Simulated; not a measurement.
# Pd2Sb2Mn2S, a composed functional: a self-consistent calculation at fixed positions

Program: an electronic-structure code (development build), plane waves with its own PAW datasets. The cell is a crystal's, with a point defect. It was generated, and needn't be a real material.

## Input

Lengths are in Å, energies in eV and positions fractional. Keys for the starting density, mixing and convergence are left out.

```yaml
crystal:
  lattice:
    - [-3.346891, 6.734522, 3.258258]
    - [3.162312, -0.070639, 3.214956]
    - [3.103932, 3.251911, -0.012259]
  atoms:
    - { symbol: Pd, position: [0.251046, 0.754679, 0.491969] }
    - { symbol: Pd, position: [0.746807, 0.201103, 0.508062] }
    - { symbol: Sb, position: [0.962521, 0.006823, 0.01388] }
    - { symbol: Sb, position: [0.478126, 0.477698, 0.992558] }
    - { symbol: Mn, position: [0.115897, 0.378328, 0.234299] }
    - { symbol: Mn, position: [0.614906, 0.86223, 0.220796] }
    - { symbol: S, position: [0.368425, 0.155862, 0.646942] }
kpoints:
  mp_grid: { grid: [3, 5, 5], shift: [0.5, 0.0, 0.0] }
magnetization:
  spin_polarized: false
scf:
  occupations: { method: cold, width: 0.0118 }
  lower_state_search: "off"
hamiltonian:
  pseudopotentials: { kind: paw }
  xc: { exchange: pbe, correlation: lyp }
basis:
  ecutwfc: 420
```

## Result

- Free energy: -35598.4239 eV per cell, -5085.4891 eV per atom (its zero depends on the PAW datasets)
- Energy extrapolated to zero smearing: -35598.4239 eV per cell
- Valence electrons: 102
- k-points at the start of the run: 38
- Spin: not polarised

Electrons near each atom are the smooth valence density's integral over a sphere (radii in Å: Pd 1.40, Sb 1.40, Mn 1.40, S 1.32). The spheres may overlap, only waves up to 11 Å⁻¹ are summed, and the values aren't ionic charges.

| Atom | Electrons |
|---|---|
| Pd 1 | 17.23 |
| Pd 2 | 17.14 |
| Sb 3 | 13.06 |
| Sb 4 | 13.18 |
| Mn 5 | 14.24 |
| Mn 6 | 14.34 |
| S 7 | 5.34 |

Long-wave Fourier components of the smooth valence density, as its integral over the cell times exp(-iG·r), in electrons:

| h k l | d, Å | Re | Im |
|---|---|---|---|
| 1 0 0 | 7.641 | -4.24 | -2.58 |
| 1 0 1 | 3.932 | 1.76 | -0.14 |
| 0 1 0 | 3.904 | 5.86 | -3.48 |
| 2 0 0 | 3.821 | -5.22 | -12.6 |
| 0 1 1 | 3.796 | -0.64 | 1.37 |
| 1 -1 0 | 3.786 | -5.95 | 26.4 |
| 0 0 1 | 3.698 | -4.96 | -20.7 |
| 1 1 1 | 3.678 | -9.92 | 19.9 |
| 2 0 1 | 3.325 | 19.5 | -0.83 |
| 1 1 0 | 3.232 | 17.7 | 6.41 |
| 1 -1 -1 | 3.177 | 18.0 | 3.20 |
| 2 -1 0 | 3.041 | -7.40 | 5.50 |
| 2 1 1 | 2.979 | 3.02 | -0.79 |
| 1 0 -1 | 2.938 | 0.04 | 5.07 |

This state isn't known to be the ground state.
